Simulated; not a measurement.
# Gd2Si2O8, PBE: a self-consistent calculation at fixed positions

Program: an electronic-structure code (development build), plane waves with its own PAW datasets. The cell is a known structure type with other elements put in, then strained and with its atoms displaced. It was generated, and needn't be a real material.

## Input

Lengths are in Å, energies in eV and positions fractional. Keys for the starting density, mixing and convergence are left out.

```yaml
crystal:
  lattice:
    - [-3.535938, 3.590656, 3.14095]
    - [3.547791, -3.548606, 3.106419]
    - [3.379385, 3.392053, -3.092864]
  atoms:
    - { symbol: Gd, position: [0.846929, 0.080283, 0.70112] }
    - { symbol: Gd, position: [0.161405, 0.903101, 0.259932] }
    - { symbol: Si, position: [0.645382, 0.384564, 0.256632] }
    - { symbol: Si, position: [0.353528, 0.621936, 0.74153] }
    - { symbol: O, position: [0.281852, 0.214926, 0.078168] }
    - { symbol: O, position: [0.211354, 0.638703, 0.907481] }
    - { symbol: O, position: [0.662808, 0.254457, 0.439469] }
    - { symbol: O, position: [0.216121, 0.257658, 0.572997] }
    - { symbol: O, position: [0.705966, 0.766506, 0.926043] }
    - { symbol: O, position: [0.79007, 0.708436, 0.431278] }
    - { symbol: O, position: [0.351381, 0.782203, 0.592684] }
    - { symbol: O, position: [0.78132, 0.353345, 0.059246] }
kpoints:
  mp_grid: { grid: [4, 4, 4], shift: [0.0, 0.0, 0.0] }
magnetization:
  spin_polarized: false
scf:
  occupations: { method: fermi_dirac }
  lower_state_search: "off"
hamiltonian:
  pseudopotentials: { kind: paw }
  xc: pbe
basis:
  ecutwfc: 420
```

## Result

- Free energy: -24471.1078 eV per cell, -2039.2590 eV per atom (its zero depends on the PAW datasets)
- Energy extrapolated to zero smearing: -24470.3417 eV per cell
- Valence electrons: 92
- k-points at the start of the run: 36
- Spin: not polarised

Electrons near each atom are the smooth valence density's integral over a sphere (radii in Å: Gd 1.40, Si 1.40, O 0.95). The spheres may overlap, only waves up to 11 Å⁻¹ are summed, and the values aren't ionic charges.

| Atom | Electrons |
|---|---|
| Gd 1 | 15.80 |
| Gd 2 | 15.81 |
| Si 3 | 8.49 |
| Si 4 | 8.57 |
| O 5 | 5.69 |
| O 6 | 5.93 |
| O 7 | 5.93 |
| O 8 | 5.73 |
| O 9 | 5.67 |
| O 10 | 5.90 |
| O 11 | 5.95 |
| O 12 | 5.78 |

Long-wave Fourier components of the smooth valence density, as its integral over the cell times exp(-iG·r), in electrons:

| h k l | d, Å | Re | Im |
|---|---|---|---|
| 1 -1 0 | 5.028 | 1.00 | -2.25 |
| 0 0 1 | 4.807 | -5.37 | 1.40 |
| 1 0 0 | 4.686 | 8.81 | -0.21 |
| 0 1 0 | 4.647 | 14.4 | 0.94 |
| 1 0 -1 | 4.628 | 10.5 | -2.44 |
| 0 1 -1 | 4.622 | -10.0 | 1.41 |
| 1 -1 1 | 3.488 | -33.5 | -1.11 |
| 1 -1 -1 | 3.461 | 31.9 | -1.41 |
| 1 1 -1 | 3.123 | 4.37 | -0.59 |
| 2 -1 0 | 2.841 | -5.11 | 1.26 |
| 2 -1 -1 | 2.821 | 4.62 | -3.38 |
| 1 -2 1 | 2.817 | -7.34 | -0.81 |
| 1 -2 0 | 2.815 | 2.95 | 2.46 |
| 1 0 1 | 2.764 | -7.41 | -2.42 |

This state isn't known to be the ground state.
